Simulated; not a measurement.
# GaGd4Se8, PBE: a self-consistent calculation at fixed positions

Program: an electronic-structure code (development build), plane waves with its own PAW datasets. The cell is a known structure type with other elements put in, at an estimated volume. It was generated, and needn't be a real material.

## Input

Lengths are in Å, energies in eV and positions fractional. Keys for the starting density, mixing and convergence are left out.

```yaml
crystal:
  lattice:
    - [0.0, 5.419655, 5.419655]
    - [5.419655, 0.0, 5.419655]
    - [5.419655, 5.419655, 0.0]
  atoms:
    - { symbol: Ga, position: [0.0, 0.0, 0.0] }
    - { symbol: Gd, position: [0.60247, 0.60247, 0.60247] }
    - { symbol: Gd, position: [0.19259, 0.60247, 0.60247] }
    - { symbol: Gd, position: [0.60247, 0.60247, 0.19259] }
    - { symbol: Gd, position: [0.60247, 0.19259, 0.60247] }
    - { symbol: Se, position: [0.3643, 0.3643, 0.3643] }
    - { symbol: Se, position: [0.9071, 0.3643, 0.3643] }
    - { symbol: Se, position: [0.3643, 0.3643, 0.9071] }
    - { symbol: Se, position: [0.3643, 0.9071, 0.3643] }
    - { symbol: Se, position: [0.8646, 0.8646, 0.8646] }
    - { symbol: Se, position: [0.4062, 0.8646, 0.8646] }
    - { symbol: Se, position: [0.8646, 0.8646, 0.4062] }
    - { symbol: Se, position: [0.8646, 0.4062, 0.8646] }
kpoints:
  mp_grid: { grid: [3, 3, 3], shift: [0.0, 0.0, 0.0] }
magnetization:
  spin_polarized: false
scf:
  occupations: { method: fermi_dirac }
  lower_state_search: "off"
hamiltonian:
  pseudopotentials: { kind: paw }
  xc: pbe
total_charge: 1
basis:
  ecutwfc: 420
```

## Result

- Free energy: -84859.1897 eV per cell, -6527.6300 eV per atom (its zero depends on the PAW datasets)
- Energy extrapolated to zero smearing: -84857.8150 eV per cell
- Valence electrons: 212
- k-points at the start of the run: 4
- Spin: not polarised

Electrons near each atom are the smooth valence density's integral over a sphere (radii in Å: Ga 1.40, Gd 1.40, Se 1.40). The spheres may overlap, only waves up to 11 Å⁻¹ are summed, and the values aren't ionic charges.

| Atom | Electrons |
|---|---|
| Ga 1 | 11.83 |
| Gd 2 | 16.07 |
| Gd 3 | 16.07 |
| Gd 4 | 16.07 |
| Gd 5 | 16.07 |
| Se 6 | 15.15 |
| Se 7 | 15.15 |
| Se 8 | 15.15 |
| Se 9 | 15.15 |
| Se 10 | 15.04 |
| Se 11 | 15.04 |
| Se 12 | 15.04 |
| Se 13 | 15.04 |

Long-wave Fourier components of the smooth valence density, as its integral over the cell times exp(-iG·r), in electrons:

| h k l | d, Å | Re | Im |
|---|---|---|---|
| 0 0 1 | 6.258 | -20.0 | 13.2 |
| 0 1 0 | 6.258 | -20.0 | 13.2 |
| 1 0 0 | 6.258 | -20.0 | 13.2 |
| 1 1 1 | 6.258 | -20.0 | -13.2 |
| 0 1 1 | 5.420 | 13.1 | 0.00 |
| 1 0 1 | 5.420 | 13.1 | 0.00 |
| 1 1 0 | 5.420 | 13.1 | 0.00 |
| 1 2 1 | 3.832 | 15.7 | 0.00 |
| 2 1 1 | 3.832 | 15.7 | 0.00 |
| 0 1 -1 | 3.832 | 15.7 | 0.00 |
| 1 0 -1 | 3.832 | 15.7 | 0.00 |
| 1 1 2 | 3.832 | 15.7 | 0.00 |
| 1 -1 0 | 3.832 | 15.7 | 0.00 |
| 0 1 2 | 3.268 | 19.4 | 15.1 |

This state isn't known to be the ground state.
